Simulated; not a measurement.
# EuIr2B2, LDA: a self-consistent calculation at fixed positions

Program: an electronic-structure code (development build), plane waves with its own PAW datasets. The cell is a crystal's, with a point defect. It was generated, and needn't be a real material.

## Input

Lengths are in Å, energies in eV and positions fractional. Keys for the starting density, mixing and convergence are left out.

```yaml
crystal:
  lattice:
    - [-0.066656, 3.856585, -0.063515]
    - [3.824882, -0.066656, -0.033115]
    - [1.925891, 1.984684, -5.414043]
  atoms:
    - { symbol: Eu, position: [0.042718, 0.026821, 0.003771], spin: 7, spin_axis: [0.31679, 0.32646, -0.89055] }
    - { symbol: Ir, position: [0.773637, 0.292281, 0.487655], spin: -1, spin_axis: [0.31679, 0.32646, -0.89055] }
    - { symbol: Ir, position: [0.258411, 0.739674, 0.504868], spin: 1, spin_axis: [0.31679, 0.32646, -0.89055] }
    - { symbol: B, position: [0.430624, 0.396822, 0.227927] }
    - { symbol: B, position: [0.662932, 0.649125, 0.740773] }
kpoints:
  mp_grid: { grid: [5, 5, 4], shift: [0.5, 0.0, 0.5] }
magnetization:
  noncollinear: true
  spin_orbit: false
scf:
  occupations: { method: fermi_dirac }
hamiltonian:
  pseudopotentials: { kind: paw }
  xc: lda
basis:
  ecutwfc: 420
```

## Result

- Free energy: -32192.7070 eV per cell, -6438.5414 eV per atom (its zero depends on the PAW datasets)
- Energy extrapolated to zero smearing: -32192.6173 eV per cell
- Valence electrons: 57
- k-points at the start of the run: 50
- Spin: spinor wavefunctions
- Total spin moment of the cell: about (2.1, 2.2, -5.9) μB

Electrons near each atom are the smooth valence density's integral over a sphere (radii in Å: Eu 1.40, Ir 1.40, B 1.15). The spheres may overlap, only waves up to 11 Å⁻¹ are summed, and the values aren't ionic charges. The spin moments are the program's own, under a smooth weight round each atom that overlaps its neighbours', so an atom can show some of a neighbour's spin and they needn't add up to the total.

| Atom | Electrons | Spin moment (x, y, z), μB |
|---|---|---|
| Eu 1 | 14.78 | 1.97, 2.03, -5.54 |
| Ir 2 | 16.09 | -0.01, -0.01, 0.02 |
| Ir 3 | 16.09 | -0.01, -0.01, 0.02 |
| B 4 | 2.52 | 0.00, 0.00, -0.01 |
| B 5 | 2.62 | 0.00, 0.00, 0.00 |

Long-wave Fourier components of the smooth valence density, as its integral over the cell times exp(-iG·r), in electrons:

| h k l | d, Å | Re | Im |
|---|---|---|---|
| 0 0 1 | 5.363 | -14.4 | -0.98 |
| 1 0 1 | 3.666 | 8.63 | -2.81 |
| 0 1 1 | 3.622 | 11.0 | -2.23 |
| 1 0 0 | 3.588 | 9.45 | -2.35 |
| 0 1 0 | 3.580 | 4.84 | -1.15 |
| 1 -1 0 | 2.763 | -6.90 | -1.26 |
| 0 0 2 | 2.681 | 23.9 | -0.04 |
| 1 1 1 | 2.667 | -7.24 | -1.53 |
| 1 0 2 | 2.666 | 8.56 | -2.76 |
| 0 1 2 | 2.635 | 8.62 | -1.70 |
| 0 1 -1 | 2.588 | 13.2 | -1.98 |
| 1 0 -1 | 2.578 | 7.47 | -2.27 |
| 1 -1 1 | 2.467 | 23.4 | -0.59 |
| 1 -1 -1 | 2.445 | 23.6 | -1.00 |

This state isn't known to be the ground state.
